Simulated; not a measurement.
# Ca4Si4Mg4, r2SCAN: a self-consistent calculation at fixed positions

Program: an electronic-structure code (development build), plane waves with its own PAW datasets. The cell is disordered. It was generated, and needn't be a real material.

## Input

Lengths are in Å, energies in eV and positions fractional. Keys for the starting density, mixing and convergence are left out.

```yaml
crystal:
  lattice:
    - [7.483147, 1.158718, 0.097339]
    - [0.970656, 8.15808, -0.635532]
    - [-0.288122, -0.410411, 5.181113]
  atoms:
    - { symbol: Ca, position: [0.870549, 0.153439, 0.951791] }
    - { symbol: Ca, position: [0.159192, 0.353841, 0.236206] }
    - { symbol: Ca, position: [0.365847, 0.61668, 0.617923] }
    - { symbol: Ca, position: [0.600527, 0.903933, 0.772111] }
    - { symbol: Si, position: [0.520011, 0.252406, 0.641662] }
    - { symbol: Si, position: [0.485249, 0.790455, 0.228954] }
    - { symbol: Si, position: [0.524198, 0.344896, 0.137293] }
    - { symbol: Si, position: [0.816086, 0.661392, 0.359164] }
    - { symbol: Mg, position: [0.067139, 0.691733, 0.027417] }
    - { symbol: Mg, position: [0.794779, 0.367435, 0.499933] }
    - { symbol: Mg, position: [0.942808, 0.966659, 0.418117] }
    - { symbol: Mg, position: [0.219674, 0.138751, 0.67318] }
kpoints:
  mp_grid: { grid: [3, 3, 4], shift: [0.5, 0.0, 0.5] }
magnetization:
  spin_polarized: false
scf:
  occupations: { method: fermi_dirac, width: 0.0475 }
  lower_state_search: "off"
hamiltonian:
  pseudopotentials: { kind: paw }
  xc: r2scan
basis:
  ecutwfc: 500
```

## Result

- Free energy: -17545.0511 eV per cell, -1462.0876 eV per atom (its zero depends on the PAW datasets)
- Energy extrapolated to zero smearing: -17545.0226 eV per cell
- Valence electrons: 96
- k-points at the start of the run: 18
- Spin: not polarised

Electrons near each atom are the smooth valence density's integral over a sphere (radii in Å: Ca 1.40, Si 1.40, Mg 1.40). The spheres may overlap, only waves up to 11 Å⁻¹ are summed, and the values aren't ionic charges.

| Atom | Electrons |
|---|---|
| Ca 1 | 8.59 |
| Ca 2 | 8.53 |
| Ca 3 | 8.44 |
| Ca 4 | 8.50 |
| Si 5 | 3.22 |
| Si 6 | 3.02 |
| Si 7 | 3.13 |
| Si 8 | 3.13 |
| Mg 9 | 8.86 |
| Mg 10 | 9.02 |
| Mg 11 | 8.91 |
| Mg 12 | 8.94 |

Long-wave Fourier components of the smooth valence density, as the integral over the cell of the density times exp(-iG·r), in electrons:

| h k l | d, Å | Re | Im |
|---|---|---|---|
| 0 1 0 | 7.848 | 3.05 | -6.82 |
| 1 0 0 | 7.298 | 10.7 | 0.52 |
| 1 1 0 | 6.218 | 5.99 | 1.49 |
| 0 0 1 | 5.137 | -9.41 | 4.74 |
| 1 -1 0 | 4.759 | 1.97 | 12.1 |
| 0 1 -1 | 4.635 | 1.05 | -5.67 |
| 1 1 -1 | 4.242 | -11.8 | 12.1 |
| 1 0 -1 | 4.223 | 3.22 | 11.0 |
| 1 0 1 | 4.178 | 5.66 | -15.6 |
| 0 1 1 | 4.026 | 1.70 | 15.2 |
| 0 2 0 | 3.924 | -7.02 | -1.05 |
| 1 2 0 | 3.910 | -15.7 | -0.93 |
| 1 1 1 | 3.728 | 1.17 | 11.1 |
| 2 1 0 | 3.700 | 10.0 | 16.4 |

This state isn't known to be the ground state.
